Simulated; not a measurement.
# CsIO3, PBE: a self-consistent calculation at fixed positions

Program: an electronic-structure code (development build), plane waves with its own PAW datasets. The cell matches entry 4002889 of the Crystallography Open Database, at 1.033 times its volume per atom.

## Input

Lengths are in Å, energies in eV and positions fractional. Keys for the starting density, mixing and convergence are left out.

```yaml
crystal:
  lattice:
    - [3.338055, 1.927229, 2.724651]
    - [-3.338055, 1.927229, 2.724651]
    - [0.0, -3.854458, 2.724651]
  atoms:
    - { symbol: Cs, position: [0.3119, 0.3119, 0.3119] }
    - { symbol: I, position: [0.8033, 0.8033, 0.8033] }
    - { symbol: O, position: [0.8117, 0.3986, 0.8117] }
    - { symbol: O, position: [0.8117, 0.8117, 0.3986] }
    - { symbol: O, position: [0.3986, 0.8117, 0.8117] }
kpoints:
  mp_grid: { grid: [4, 4, 4], shift: [0.5, 0.5, 0.5] }
magnetization:
  spin_polarized: false
scf:
  occupations: { method: fermi_dirac }
  lower_state_search: "off"
hamiltonian:
  pseudopotentials: { kind: paw }
  xc: pbe
basis:
  ecutwfc: 420
```

## Result

- Free energy: -14882.7708 eV per cell, -2976.5542 eV per atom (its zero depends on the PAW datasets)
- Energy extrapolated to zero smearing: -14882.7708 eV per cell
- Valence electrons: 44
- k-points at the start of the run: 10
- Spin: not polarised

Electrons near each atom are the smooth valence density's integral over a sphere (radii in Å: Cs 1.40, I 1.40, O 0.95). The spheres may overlap, only waves up to 11 Å⁻¹ are summed, and the values aren't ionic charges.

| Atom | Electrons |
|---|---|
| Cs 1 | 6.70 |
| I 2 | 15.45 |
| O 3 | 5.61 |
| O 4 | 5.61 |
| O 5 | 5.61 |

Long-wave Fourier components of the smooth valence density, as the integral over the cell of the density times exp(-iG·r), in electrons:

| h k l | d, Å | Re | Im |
|---|---|---|---|
| 1 0 0 | 4.720 | 1.88 | 13.9 |
| 0 0 1 | 4.720 | 1.88 | 13.9 |
| 0 1 0 | 4.720 | 1.88 | 13.9 |
| 1 -1 0 | 3.338 | 10.9 | 0.00 |
| 0 1 -1 | 3.338 | 10.9 | 0.00 |
| 1 0 -1 | 3.338 | 10.9 | 0.00 |
| 1 0 1 | 3.337 | -12.0 | 3.21 |
| 0 1 1 | 3.337 | -12.0 | 3.21 |
| 1 1 0 | 3.337 | -12.0 | 3.21 |
| 1 -1 1 | 2.725 | -3.96 | -2.69 |
| 1 -1 -1 | 2.725 | -3.96 | 2.69 |
| 1 1 -1 | 2.725 | -3.96 | -2.69 |
| 1 1 1 | 2.725 | 6.94 | -5.67 |
| 2 0 0 | 2.360 | -11.2 | 14.7 |

This state isn't known to be the ground state.
